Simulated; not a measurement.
# GePt3, PBE: a self-consistent calculation at fixed positions

Program: an electronic-structure code (development build), plane waves with its own PAW datasets. The cell is a known structure type with other elements put in, then strained and with its atoms displaced. It was generated, and needn't be a real material.

## Input

Lengths are in Å, energies in eV and positions fractional. Keys for the starting density, mixing and convergence are left out.

```yaml
crystal:
  lattice:
    - [3.941247, 0.01142, 0.018982]
    - [0.01142, 3.93529, -0.005455]
    - [0.018982, -0.005455, 3.921239]
  atoms:
    - { symbol: Ge, position: [0.999538, 0.024575, 0.01342] }
    - { symbol: Pt, position: [0.99264, 0.560152, 0.462206] }
    - { symbol: Pt, position: [0.490414, 0.993019, 0.503674] }
    - { symbol: Pt, position: [0.532615, 0.501893, 0.001557] }
kpoints:
  mp_grid: { grid: [5, 5, 5], shift: [0.5, 0.0, 0.5] }
magnetization:
  spin_polarized: false
scf:
  occupations: { method: fermi_dirac, width: 0.0226 }
  lower_state_search: "off"
hamiltonian:
  pseudopotentials: { kind: paw }
  xc: pbe
basis:
  ecutwfc: 420
```

## Result

- Free energy: -41864.5346 eV per cell, -10466.1336 eV per atom (its zero depends on the PAW datasets)
- Energy extrapolated to zero smearing: -41864.5328 eV per cell
- Valence electrons: 68
- k-points at the start of the run: 63
- Spin: not polarised

Electrons near each atom are the smooth valence density's integral over a sphere (radii in Å: Ge 1.40, Pt 1.40). The spheres may overlap, only waves up to 11 Å⁻¹ are summed, and the values aren't ionic charges.

| Atom | Electrons |
|---|---|
| Ge 1 | 13.01 |
| Pt 2 | 17.22 |
| Pt 3 | 17.13 |
| Pt 4 | 17.14 |

Long-wave Fourier components of the smooth valence density, as its integral over the cell times exp(-iG·r), in electrons:

| h k l | d, Å | Re | Im |
|---|---|---|---|
| 1 0 0 | 3.941 | -2.04 | 2.55 |
| 0 1 0 | 3.935 | -1.53 | 3.96 |
| 0 0 1 | 3.921 | -1.98 | -3.87 |
| 1 0 1 | 2.793 | -0.32 | -1.05 |
| 1 1 0 | 2.793 | -0.66 | -1.31 |
| 0 1 -1 | 2.781 | -2.77 | -7.15 |
| 1 -1 0 | 2.777 | -0.30 | -4.84 |
| 0 1 1 | 2.774 | -1.24 | -3.58 |
| 1 0 -1 | 2.766 | -0.56 | 5.52 |
| 1 1 1 | 2.280 | 31.1 | -3.74 |
| 1 -1 1 | 2.276 | 29.6 | 3.77 |
| 1 1 -1 | 2.270 | 29.9 | -5.36 |
| 1 -1 -1 | 2.257 | 30.7 | 2.23 |
| 2 0 0 | 1.970 | 25.2 | -1.11 |

This state isn't known to be the ground state.
